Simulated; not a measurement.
# Nb2O6Li2, r2SCAN: a self-consistent calculation at fixed positions

Program: an electronic-structure code (development build), plane waves with its own PAW datasets. The cell matches entry 2300667 of the Crystallography Open Database, at 1.029 times its volume per atom.

## Input

Lengths are in Å, energies in eV and positions fractional. Keys for the starting density, mixing and convergence are left out.

```yaml
crystal:
  lattice:
    - [2.60072151, 1.50152845, 4.66772868]
    - [-2.60072151, 1.50152845, 4.66772868]
    - [0.0, -3.0030569, 4.66772868]
  atoms:
    - { symbol: Nb, position: [6.0e-05, 6.0e-05, 6.0e-05] }
    - { symbol: Nb, position: [0.50006, 0.50006, 0.50006] }
    - { symbol: O, position: [0.11231, 0.35836, 0.71959] }
    - { symbol: O, position: [0.71959, 0.11231, 0.35836] }
    - { symbol: O, position: [0.35836, 0.71959, 0.11231] }
    - { symbol: O, position: [0.21959, 0.85836, 0.61231] }
    - { symbol: O, position: [0.85836, 0.61231, 0.21959] }
    - { symbol: O, position: [0.61231, 0.21959, 0.85836] }
    - { symbol: Li, position: [0.2815, 0.2815, 0.2815] }
    - { symbol: Li, position: [0.7815, 0.7815, 0.7815] }
kpoints:
  mp_grid: { grid: [4, 4, 4], shift: [0.5, 0.5, 0.5] }
magnetization:
  spin_polarized: false
scf:
  occupations: { method: fermi_dirac, width: 0.0248 }
  lower_state_search: "off"
hamiltonian:
  pseudopotentials: { kind: paw }
  xc: r2scan
basis:
  ecutwfc: 500
```

## Result

- Free energy: -12961.3368 eV per cell, -1296.1337 eV per atom (its zero depends on the PAW datasets)
- Energy extrapolated to zero smearing: -12961.3368 eV per cell
- Valence electrons: 68
- k-points at the start of the run: 10
- Spin: not polarised

Electrons near each atom are the smooth valence density's integral over a sphere (radii in Å: Nb 1.40, O 0.95, Li 1.40). The spheres may overlap, only waves up to 11 Å⁻¹ are summed, and the values aren't ionic charges.

| Atom | Electrons |
|---|---|
| Nb 1 | 11.94 |
| Nb 2 | 11.94 |
| O 3 | 5.79 |
| O 4 | 5.79 |
| O 5 | 5.79 |
| O 6 | 5.79 |
| O 7 | 5.79 |
| O 8 | 5.79 |
| Li 9 | 3.12 |
| Li 10 | 3.12 |

Long-wave Fourier components of the smooth valence density, as its integral over the cell times exp(-iG·r), in electrons:

| h k l | d, Å | Re | Im |
|---|---|---|---|
| 1 0 1 | 3.788 | 16.3 | 3.75 |
| 1 1 0 | 3.788 | 16.3 | 3.75 |
| 0 1 1 | 3.788 | 16.3 | 3.75 |
| 1 1 2 | 2.764 | 10.8 | -3.59 |
| 2 1 1 | 2.764 | 10.8 | -3.59 |
| 1 2 1 | 2.764 | 10.8 | -3.59 |
| 1 0 -1 | 2.601 | 3.14 | 0.00 |
| 1 -1 0 | 2.601 | 3.14 | 0.00 |
| 0 1 -1 | 2.601 | 3.14 | 0.00 |
| 2 2 2 | 2.334 | -7.66 | -12.1 |
| 2 0 1 | 2.272 | 15.9 | 6.32 |
| 2 1 0 | 2.272 | -15.9 | -6.32 |
| 0 1 2 | 2.272 | 15.9 | 6.32 |
| 0 2 1 | 2.272 | -15.9 | -6.32 |

This state isn't known to be the ground state.
